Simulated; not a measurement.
# Br6B2, PBEsol: a self-consistent calculation at fixed positions

Program: an electronic-structure code (development build), plane waves with its own PAW datasets. The cell is a known structure type with other elements put in, then strained and with its atoms displaced. It was generated, and needn't be a real material.

## Input

Lengths are in Å, energies in eV and positions fractional. Keys for the starting density, mixing and convergence are left out.

```yaml
crystal:
  lattice:
    - [3.232271, 5.517238, 0.012316]
    - [-3.214546, 5.507005, -0.003931]
    - [0.017503, 0.005216, 6.95936]
  atoms:
    - { symbol: Br, position: [0.053875, 0.323121, 0.249748] }
    - { symbol: Br, position: [0.668371, 0.381455, 0.748229] }
    - { symbol: Br, position: [0.623406, 0.042876, 0.251768] }
    - { symbol: Br, position: [0.959957, 0.659782, 0.758497] }
    - { symbol: Br, position: [0.330365, 0.624678, 0.248315] }
    - { symbol: Br, position: [0.37618, 0.95873, 0.75374] }
    - { symbol: B, position: [0.329681, 0.339153, 0.244124] }
    - { symbol: B, position: [0.656593, 0.671202, 0.74625] }
kpoints:
  mp_grid: { grid: [3, 3, 3], shift: [0.0, 0.0, 0.5] }
magnetization:
  spin_polarized: false
scf:
  occupations: { method: cold, width: 0.014 }
  lower_state_search: "off"
hamiltonian:
  pseudopotentials: { kind: paw }
  xc: pbesol
basis:
  ecutwfc: 420
```

## Result

- Free energy: -16727.5450 eV per cell, -2090.9431 eV per atom (its zero depends on the PAW datasets)
- Energy extrapolated to zero smearing: -16727.5450 eV per cell
- Valence electrons: 48
- k-points at the start of the run: 14
- Spin: not polarised

Electrons near each atom are the smooth valence density's integral over a sphere (radii in Å: Br 1.40, B 1.15). The spheres may overlap, only waves up to 11 Å⁻¹ are summed, and the values aren't ionic charges.

| Atom | Electrons |
|---|---|
| Br 1 | 6.28 |
| Br 2 | 6.28 |
| Br 3 | 6.20 |
| Br 4 | 6.20 |
| Br 5 | 6.26 |
| Br 6 | 6.25 |
| B 7 | 3.36 |
| B 8 | 3.34 |

Long-wave Fourier components of the smooth valence density, as its integral over the cell times exp(-iG·r), in electrons:

| h k l | d, Å | Re | Im |
|---|---|---|---|
| 0 0 1 | 6.959 | 0.43 | -0.01 |
| 1 0 0 | 5.573 | -4.94 | -0.55 |
| 0 1 0 | 5.557 | -4.90 | -0.09 |
| 1 1 0 | 5.512 | -5.08 | -0.20 |
| 1 0 1 | 4.361 | -7.33 | -0.24 |
| 0 1 -1 | 4.350 | 7.26 | 0.67 |
| 1 0 -1 | 4.339 | 7.69 | -0.19 |
| 0 1 1 | 4.335 | -7.42 | -0.22 |
| 1 1 1 | 4.324 | 7.37 | 0.05 |
| 1 1 -1 | 4.318 | -7.82 | 0.23 |
| 0 0 2 | 3.480 | -24.5 | 0.26 |
| 1 -1 0 | 3.223 | -5.84 | 0.24 |
| 2 1 0 | 3.197 | -5.81 | 0.37 |
| 1 2 0 | 3.188 | -6.11 | 0.09 |

This state isn't known to be the ground state.
